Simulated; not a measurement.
# CaAl2B2, r2SCAN: a self-consistent calculation at fixed positions

Program: an electronic-structure code (development build), plane waves with its own PAW datasets. The cell is a known structure type with other elements put in, then strained and with its atoms displaced. It was generated, and needn't be a real material.

## Input

Lengths are in Å, energies in eV and positions fractional. Keys for the starting density, mixing and convergence are left out.

```yaml
crystal:
  lattice:
    - [1.888327, 3.219498, 0.003121]
    - [-1.899912, 3.226186, 0.00389]
    - [-0.001329, 0.007003, 6.515614]
  atoms:
    - { symbol: Ca, position: [0.070959, 0.992191, 0.000214] }
    - { symbol: Al, position: [0.290173, 0.338163, 0.611013] }
    - { symbol: Al, position: [0.644619, 0.683433, 0.346933] }
    - { symbol: B, position: [0.334988, 0.33323, 0.271509] }
    - { symbol: B, position: [0.672862, 0.613975, 0.741858] }
kpoints:
  mp_grid: { grid: [6, 6, 3], shift: [0.5, 0.5, 0.0] }
magnetization:
  spin_polarized: false
scf:
  occupations: { method: fermi_dirac, width: 0.0465 }
  lower_state_search: "off"
hamiltonian:
  pseudopotentials: { kind: paw }
  xc: r2scan
basis:
  ecutwfc: 500
```

## Result

- Free energy: -3214.9898 eV per cell, -642.9980 eV per atom (its zero depends on the PAW datasets)
- Energy extrapolated to zero smearing: -3214.9776 eV per cell
- Valence electrons: 22
- k-points at the start of the run: 54
- Spin: not polarised

Electrons near each atom are the smooth valence density's integral over a sphere (radii in Å: Ca 1.40, Al 1.40, B 1.15). The spheres may overlap, only waves up to 11 Å⁻¹ are summed, and the values aren't ionic charges.

| Atom | Electrons |
|---|---|
| Ca 1 | 8.57 |
| Al 2 | 2.29 |
| Al 3 | 2.34 |
| B 4 | 2.79 |
| B 5 | 2.59 |

Long-wave Fourier components of the smooth valence density, as its integral over the cell times exp(-iG·r), in electrons:

| h k l | d, Å | Re | Im |
|---|---|---|---|
| 0 0 1 | 6.516 | 5.23 | -0.40 |
| 0 1 0 | 3.271 | 3.31 | -0.05 |
| 1 0 0 | 3.261 | 3.25 | -2.76 |
| 0 0 2 | 3.258 | 2.66 | 0.26 |
| 1 1 0 | 3.223 | 3.60 | -2.55 |
| 0 1 1 | 2.925 | 4.42 | 0.10 |
| 0 1 -1 | 2.922 | 7.43 | 0.82 |
| 1 0 1 | 2.917 | 3.49 | -1.86 |
| 1 0 -1 | 2.915 | 7.13 | -2.40 |
| 1 1 1 | 2.891 | 7.46 | -1.89 |
| 1 1 -1 | 2.886 | 3.51 | -2.57 |
| 0 1 2 | 2.310 | 5.46 | 0.29 |
| 0 1 -2 | 2.307 | 5.07 | 0.41 |
| 1 0 2 | 2.306 | 4.86 | -1.99 |

This state isn't known to be the ground state.
